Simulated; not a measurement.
# Cs4P6Si, a composed functional: a self-consistent calculation at fixed positions

Program: an electronic-structure code (development build), plane waves with its own PAW datasets. The cell is a crystal's, with a point defect. It was generated, and needn't be a real material.

## Input

Lengths are in Å, energies in eV and positions fractional. Keys for the starting density, mixing and convergence are left out.

```yaml
crystal:
  lattice:
    - [-4.908844, 0.010135, 4.650166]
    - [4.892715, 0.009439, 4.633125]
    - [-0.008587, 7.391615, 4.657199]
  atoms:
    - { symbol: Cs, position: [0.734146, 0.251366, 0.516633] }
    - { symbol: Cs, position: [0.284452, 0.741116, 0.481035] }
    - { symbol: P, position: [0.137316, 0.147556, 0.117603] }
    - { symbol: P, position: [0.233598, 0.21286, 0.866942] }
    - { symbol: P, position: [0.872312, 0.890209, 0.825574] }
    - { symbol: P, position: [0.725993, 0.724163, 0.140301] }
    - { symbol: P, position: [0.872478, 0.843154, 0.284584] }
    - { symbol: P, position: [0.167907, 0.144152, 0.713812] }
    - { symbol: Cs, position: [0.727552, 0.296536, 0.990891] }
    - { symbol: Cs, position: [0.260768, 0.727702, 0.002206] }
    - { symbol: Si, position: [0.51353, 0.547868, 0.708035] }
kpoints:
  mp_grid: { grid: [3, 3, 3], shift: [0.0, 0.5, 0.5] }
magnetization:
  spin_polarized: false
scf:
  occupations: { method: gaussian, width: 0.2403 }
  lower_state_search: "off"
hamiltonian:
  pseudopotentials: { kind: paw }
  xc: { exchange: { rpw86: 0.13, pbe: 0.87 }, correlation: pbe }
basis:
  ecutwfc: 420
```

## Result

- Free energy: -27891.4659 eV per cell, -2535.5878 eV per atom (its zero depends on the PAW datasets)
- Energy extrapolated to zero smearing: -27891.3764 eV per cell
- Valence electrons: 70
- k-points at the start of the run: 14
- Spin: not polarised

Electrons near each atom are the smooth valence density's integral over a sphere (radii in Å: Cs 1.40, P 1.39, Si 1.40). The spheres may overlap, only waves up to 11 Å⁻¹ are summed, and the values aren't ionic charges.

| Atom | Electrons |
|---|---|
| Cs 1 | 6.72 |
| Cs 2 | 6.72 |
| P 3 | 4.99 |
| P 4 | 5.78 |
| P 5 | 4.53 |
| P 6 | 4.56 |
| P 7 | 4.60 |
| P 8 | 5.30 |
| Cs 9 | 6.72 |
| Cs 10 | 6.76 |
| Si 11 | 3.08 |

Long-wave Fourier components of the smooth valence density, as its integral over the cell times exp(-iG·r), in electrons:

| h k l | d, Å | Re | Im |
|---|---|---|---|
| 0 0 1 | 7.382 | 8.10 | 4.19 |
| 1 0 1 | 6.147 | 8.88 | -3.38 |
| 1 0 0 | 6.133 | 3.35 | -0.36 |
| 0 1 1 | 6.129 | 9.54 | -1.59 |
| 0 1 0 | 6.116 | 4.15 | 0.85 |
| 1 -1 0 | 4.901 | 1.04 | -0.80 |
| 1 1 1 | 4.642 | -2.89 | 0.51 |
| 1 -1 1 | 4.083 | 5.49 | 0.72 |
| 1 -1 -1 | 4.083 | 5.68 | -4.03 |
| 1 0 2 | 3.983 | -3.54 | 0.10 |
| 0 1 2 | 3.978 | -6.23 | -0.25 |
| 1 0 -1 | 3.971 | -1.46 | 0.50 |
| 0 1 -1 | 3.966 | -5.90 | -0.91 |
| 1 1 2 | 3.937 | 11.1 | -1.06 |

This state isn't known to be the ground state.
